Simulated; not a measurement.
# Li2Rb4P2C8, PBEsol: a self-consistent calculation at fixed positions

Program: an electronic-structure code (development build), plane waves with its own PAW datasets. The cell is a known structure type with other elements put in, then strained and with its atoms displaced. It was generated, and needn't be a real material.

## Input

Lengths are in Å, energies in eV and positions fractional. Keys for the starting density, mixing and convergence are left out.

```yaml
crystal:
  lattice:
    - [5.813562, 0.16367, -0.116369]
    - [2.741613, -5.653018, -0.132227]
    - [0.160235, -0.101029, -8.055852]
  atoms:
    - { symbol: Li, position: [0.704945, 0.583555, 0.972056] }
    - { symbol: Li, position: [0.288849, 0.413607, 0.471836] }
    - { symbol: Rb, position: [0.087031, 0.801045, 0.213353] }
    - { symbol: Rb, position: [0.893385, 0.217183, 0.710652] }
    - { symbol: Rb, position: [0.433119, 0.128787, 0.06303] }
    - { symbol: Rb, position: [0.558317, 0.864256, 0.563234] }
    - { symbol: P, position: [0.186185, 0.628247, 0.755875] }
    - { symbol: P, position: [0.800998, 0.40426, 0.260265] }
    - { symbol: C, position: [0.135385, 0.735544, 0.586713] }
    - { symbol: C, position: [0.859508, 0.271267, 0.084896] }
    - { symbol: C, position: [0.325659, 0.334403, 0.71929] }
    - { symbol: C, position: [0.67126, 0.663287, 0.225975] }
    - { symbol: C, position: [0.373263, 0.685577, 0.863907] }
    - { symbol: C, position: [0.632636, 0.299444, 0.365505] }
    - { symbol: C, position: [0.927355, 0.69233, 0.859287] }
    - { symbol: C, position: [0.066505, 0.312911, 0.351927] }
kpoints:
  mp_grid: { grid: [4, 3, 3], shift: [0.5, 0.0, 0.0] }
magnetization:
  spin_polarized: false
scf:
  occupations: { method: fermi_dirac }
  lower_state_search: "off"
hamiltonian:
  pseudopotentials: { kind: paw }
  xc: pbesol
total_charge: -2
basis:
  ecutwfc: 420
```

## Result

- Free energy: -16688.8626 eV per cell, -1043.0539 eV per atom (its zero depends on the PAW datasets)
- Energy extrapolated to zero smearing: -16688.7175 eV per cell
- Valence electrons: 86
- k-points at the start of the run: 18
- Spin: not polarised

Electrons near each atom are the smooth valence density's integral over a sphere (radii in Å: Li 1.40, Rb 1.40, P 1.39, C 1.06). The spheres may overlap, only waves up to 11 Å⁻¹ are summed, and the values aren't ionic charges.

| Atom | Electrons |
|---|---|
| Li 1 | 3.91 |
| Li 2 | 3.75 |
| Rb 3 | 7.55 |
| Rb 4 | 7.55 |
| Rb 5 | 7.54 |
| Rb 6 | 7.55 |
| P 7 | 8.07 |
| P 8 | 8.16 |
| C 9 | 4.05 |
| C 10 | 3.80 |
| C 11 | 3.66 |
| C 12 | 4.00 |
| C 13 | 3.86 |
| C 14 | 3.81 |
| C 15 | 3.83 |
| C 16 | 3.81 |

Long-wave Fourier components of the smooth valence density, as its integral over the cell times exp(-iG·r), in electrons:

| h k l | d, Å | Re | Im |
|---|---|---|---|
| 0 0 1 | 8.049 | -0.27 | -0.13 |
| 0 1 0 | 5.726 | -6.40 | 0.57 |
| 1 0 0 | 5.301 | 2.56 | 0.68 |
| 1 1 0 | 5.060 | 1.57 | -0.65 |
| 0 1 1 | 4.727 | -3.56 | -0.22 |
| 0 1 -1 | 4.607 | 3.77 | 0.49 |
| 1 0 1 | 4.479 | 6.06 | 1.78 |
| 1 1 1 | 4.379 | -5.10 | -0.96 |
| 1 0 -1 | 4.377 | -5.96 | 2.43 |
| 1 1 -1 | 4.194 | 4.52 | -2.22 |
| 0 0 2 | 4.024 | -8.44 | -6.46 |
| 0 1 2 | 3.336 | 5.17 | -9.72 |
| 1 -1 0 | 3.277 | -8.11 | -0.85 |
| 0 1 -2 | 3.251 | 5.19 | 9.11 |

This state isn't known to be the ground state.
